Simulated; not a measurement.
# SbNaF6, r2SCAN: a self-consistent calculation at fixed positions

Program: an electronic-structure code (development build), plane waves with its own PAW datasets. The cell matches entry 2101697 of the Crystallography Open Database, at 1.000 times its volume per atom.

## Input

Lengths are in Å, energies in eV and positions fractional. Keys for the starting density, mixing and convergence are left out.

```yaml
crystal:
  lattice:
    - [0.0, 4.099734, 4.099734]
    - [4.099734, 0.0, 4.099734]
    - [4.099734, 4.099734, 0.0]
  atoms:
    - { symbol: Sb, position: [0.0, 0.0, 0.0] }
    - { symbol: Na, position: [0.5, 0.5, 0.5] }
    - { symbol: F, position: [0.774, 0.226, 0.226] }
    - { symbol: F, position: [0.226, 0.774, 0.226] }
    - { symbol: F, position: [0.226, 0.774, 0.774] }
    - { symbol: F, position: [0.774, 0.226, 0.774] }
    - { symbol: F, position: [0.226, 0.226, 0.774] }
    - { symbol: F, position: [0.774, 0.774, 0.226] }
kpoints:
  mp_grid: { grid: [4, 4, 4], shift: [0.0, 0.0, 0.0] }
magnetization:
  spin_polarized: false
scf:
  occupations: { method: fermi_dirac }
  lower_state_search: "off"
hamiltonian:
  pseudopotentials: { kind: paw }
  xc: r2scan
basis:
  ecutwfc: 500
```

## Result

- Free energy: -12850.5283 eV per cell, -1606.3160 eV per atom (its zero depends on the PAW datasets)
- Energy extrapolated to zero smearing: -12850.5283 eV per cell
- Valence electrons: 66
- k-points at the start of the run: 8
- Spin: not polarised

Electrons near each atom are the smooth valence density's integral over a sphere (radii in Å: Sb 1.40, Na 1.40, F 0.96). The spheres may overlap, only waves up to 11 Å⁻¹ are summed, and the values aren't ionic charges.

| Atom | Electrons |
|---|---|
| Sb 1 | 14.78 |
| Na 2 | 8.40 |
| F 3 | 6.81 |
| F 4 | 6.81 |
| F 5 | 6.81 |
| F 6 | 6.81 |
| F 7 | 6.81 |
| F 8 | 6.81 |

Long-wave Fourier components of the smooth valence density, as its integral over the cell times exp(-iG·r), in electrons:

| h k l | d, Å | Re | Im |
|---|---|---|---|
| 0 0 1 | 4.734 | 9.38 | 0.00 |
| 0 1 0 | 4.734 | 9.38 | 0.00 |
| 1 0 0 | 4.734 | 9.38 | 0.00 |
| 1 1 1 | 4.734 | 9.38 | 0.00 |
| 0 1 1 | 4.100 | 30.8 | 0.00 |
| 1 0 1 | 4.100 | 30.8 | 0.00 |
| 1 1 0 | 4.100 | 30.8 | 0.00 |
| 0 1 -1 | 2.899 | 5.14 | 0.00 |
| 1 0 -1 | 2.899 | 5.14 | 0.00 |
| 1 1 2 | 2.899 | 5.14 | 0.00 |
| 1 2 1 | 2.899 | 5.14 | 0.00 |
| 1 -1 0 | 2.899 | 5.14 | 0.00 |
| 2 1 1 | 2.899 | 5.14 | 0.00 |
| 0 1 2 | 2.472 | -0.03 | 0.00 |

This state isn't known to be the ground state.
